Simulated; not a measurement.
# NaAgCs2Cl6, a composed functional: a self-consistent calculation at fixed positions

Program: an electronic-structure code (development build), plane waves with its own PAW datasets. The cell is a known structure type with other elements put in, at an estimated volume. It was generated, and needn't be a real material.

## Input

Lengths are in Å, energies in eV and positions fractional. Keys for the starting density, mixing and convergence are left out.

```yaml
crystal:
  lattice:
    - [0.0, 5.388046, 5.388046]
    - [5.388046, 0.0, 5.388046]
    - [5.388046, 5.388046, 0.0]
  atoms:
    - { symbol: Na, position: [0.0, 0.0, 0.0] }
    - { symbol: Ag, position: [0.5, 0.5, 0.5] }
    - { symbol: Cs, position: [0.25, 0.25, 0.25] }
    - { symbol: Cs, position: [0.75, 0.75, 0.75] }
    - { symbol: Cl, position: [0.7477, 0.2523, 0.2523] }
    - { symbol: Cl, position: [0.2523, 0.7477, 0.2523] }
    - { symbol: Cl, position: [0.2523, 0.7477, 0.7477] }
    - { symbol: Cl, position: [0.7477, 0.2523, 0.7477] }
    - { symbol: Cl, position: [0.2523, 0.2523, 0.7477] }
    - { symbol: Cl, position: [0.7477, 0.7477, 0.2523] }
kpoints:
  mp_grid: { grid: [3, 3, 3], shift: [0.0, 0.0, 0.0] }
magnetization:
  spin_polarized: false
scf:
  occupations: { method: gaussian, width: 0.1673 }
  lower_state_search: "off"
hamiltonian:
  pseudopotentials: { kind: paw }
  xc: { exchange: rpbe, correlation: lda }
basis:
  ecutwfc: 420
```

## Result

- Free energy: -27262.3385 eV per cell, -2726.2339 eV per atom (its zero depends on the PAW datasets)
- Energy extrapolated to zero smearing: -27262.2831 eV per cell
- Valence electrons: 88
- k-points at the start of the run: 4
- Spin: not polarised

Electrons near each atom are the smooth valence density's integral over a sphere (radii in Å: Na 1.40, Ag 1.40, Cs 1.40, Cl 1.28). The spheres may overlap, only waves up to 11 Å⁻¹ are summed, and the values aren't ionic charges.

| Atom | Electrons |
|---|---|
| Na 1 | 8.29 |
| Ag 2 | 17.73 |
| Cs 3 | 6.70 |
| Cs 4 | 6.70 |
| Cl 5 | 6.18 |
| Cl 6 | 6.18 |
| Cl 7 | 6.18 |
| Cl 8 | 6.18 |
| Cl 9 | 6.18 |
| Cl 10 | 6.18 |

Long-wave Fourier components of the smooth valence density, as its integral over the cell times exp(-iG·r), in electrons:

| h k l | d, Å | Re | Im |
|---|---|---|---|
| 0 0 1 | 6.222 | -9.36 | 0.00 |
| 0 1 0 | 6.222 | -9.36 | 0.00 |
| 1 0 0 | 6.222 | -9.36 | 0.00 |
| 1 1 1 | 6.222 | -9.36 | 0.00 |
| 0 1 1 | 5.388 | 23.4 | 0.00 |
| 1 0 1 | 5.388 | 23.4 | 0.00 |
| 1 1 0 | 5.388 | 23.4 | 0.00 |
| 0 1 -1 | 3.810 | 21.0 | 0.00 |
| 1 0 -1 | 3.810 | 21.0 | 0.00 |
| 1 1 2 | 3.810 | 21.0 | 0.00 |
| 1 2 1 | 3.810 | 21.0 | 0.00 |
| 1 -1 0 | 3.810 | 21.0 | 0.00 |
| 2 1 1 | 3.810 | 21.0 | 0.00 |
| 0 1 2 | 3.249 | -6.28 | 0.00 |

This state isn't known to be the ground state.
